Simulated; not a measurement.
# Se8Ho4Cu2K2, PBE: a self-consistent calculation at fixed positions

Program: an electronic-structure code (development build), plane waves with its own PAW datasets. The cell is strained, with displaced atoms. It was generated, and needn't be a real material.

## Input

Lengths are in Å, energies in eV and positions fractional. Keys for the starting density, mixing and convergence are left out.

```yaml
crystal:
  lattice:
    - [4.129397, 0.057386, -0.07521]
    - [1.967682, -6.891252, 0.008054]
    - [0.261744, 0.093993, -13.773631]
  atoms:
    - { symbol: Se, position: [0.416671, 0.138134, 0.755609] }
    - { symbol: Se, position: [0.517725, 0.917474, 0.266686] }
    - { symbol: Se, position: [0.918977, 0.028868, 0.022187] }
    - { symbol: Se, position: [0.966455, 0.031835, 0.484003] }
    - { symbol: Se, position: [0.70736, 0.529324, 0.901339] }
    - { symbol: Se, position: [0.299245, 0.450994, 0.389342] }
    - { symbol: Se, position: [0.3025, 0.464823, 0.122184] }
    - { symbol: Se, position: [0.713576, 0.558059, 0.624105] }
    - { symbol: Ho, position: [0.649617, 0.721328, 0.056152] }
    - { symbol: Ho, position: [0.36742, 0.243758, 0.542728] }
    - { symbol: Ho, position: [0.391645, 0.257839, 0.937404] }
    - { symbol: Ho, position: [0.610963, 0.737447, 0.433735] }
    - { symbol: Cu, position: [0.862249, 0.308044, 0.74849] }
    - { symbol: Cu, position: [0.10112, 0.700252, 0.249465] }
    - { symbol: K, position: [0.10494, 0.772967, 0.752482] }
    - { symbol: K, position: [0.824385, 0.211796, 0.258317] }
kpoints:
  mp_grid: { grid: [5, 3, 2], shift: [0.0, 0.0, 0.0] }
magnetization:
  spin_polarized: false
scf:
  occupations: { method: fermi_dirac }
  lower_state_search: "off"
hamiltonian:
  pseudopotentials: { kind: paw }
  xc: pbe
basis:
  ecutwfc: 420
```

## Result

- Free energy: -105366.1050 eV per cell, -6585.3816 eV per atom (its zero depends on the PAW datasets)
- Energy extrapolated to zero smearing: -105364.7284 eV per cell
- Valence electrons: 268
- k-points at the start of the run: 16
- Spin: not polarised

Electrons near each atom are the smooth valence density's integral over a sphere (radii in Å: Se 1.40, Ho 1.40, Cu 1.40, K 1.40). The spheres may overlap, only waves up to 11 Å⁻¹ are summed, and the values aren't ionic charges.

| Atom | Electrons |
|---|---|
| Se 1 | 15.22 |
| Se 2 | 15.15 |
| Se 3 | 15.12 |
| Se 4 | 15.19 |
| Se 5 | 15.24 |
| Se 6 | 15.20 |
| Se 7 | 15.12 |
| Se 8 | 15.05 |
| Ho 9 | 19.01 |
| Ho 10 | 19.05 |
| Ho 11 | 19.04 |
| Ho 12 | 18.96 |
| Cu 13 | 18.61 |
| Cu 14 | 18.47 |
| K 15 | 7.88 |
| K 16 | 7.94 |

Long-wave Fourier components of the smooth valence density, as its integral over the cell times exp(-iG·r), in electrons:

| h k l | d, Å | Re | Im |
|---|---|---|---|
| 0 0 1 | 13.766 | -1.08 | -6.55 |
| 0 1 0 | 6.918 | -19.5 | -9.21 |
| 0 0 2 | 6.883 | 12.9 | 7.97 |
| 0 1 -1 | 6.213 | -57.3 | 6.11 |
| 0 1 1 | 6.150 | 45.5 | -5.35 |
| 0 1 -2 | 4.910 | -1.16 | -7.32 |
| 0 1 2 | 4.848 | 8.40 | -1.14 |
| 0 0 3 | 4.589 | 4.09 | -12.1 |
| 1 0 0 | 3.984 | -27.7 | 10.3 |
| 1 1 0 | 3.925 | -16.2 | 6.24 |
| 1 0 1 | 3.868 | -19.9 | 9.50 |
| 0 1 -3 | 3.846 | -9.74 | 13.9 |
| 1 1 1 | 3.806 | 34.9 | 2.77 |
| 0 1 3 | 3.802 | 5.74 | 9.00 |

This state isn't known to be the ground state.
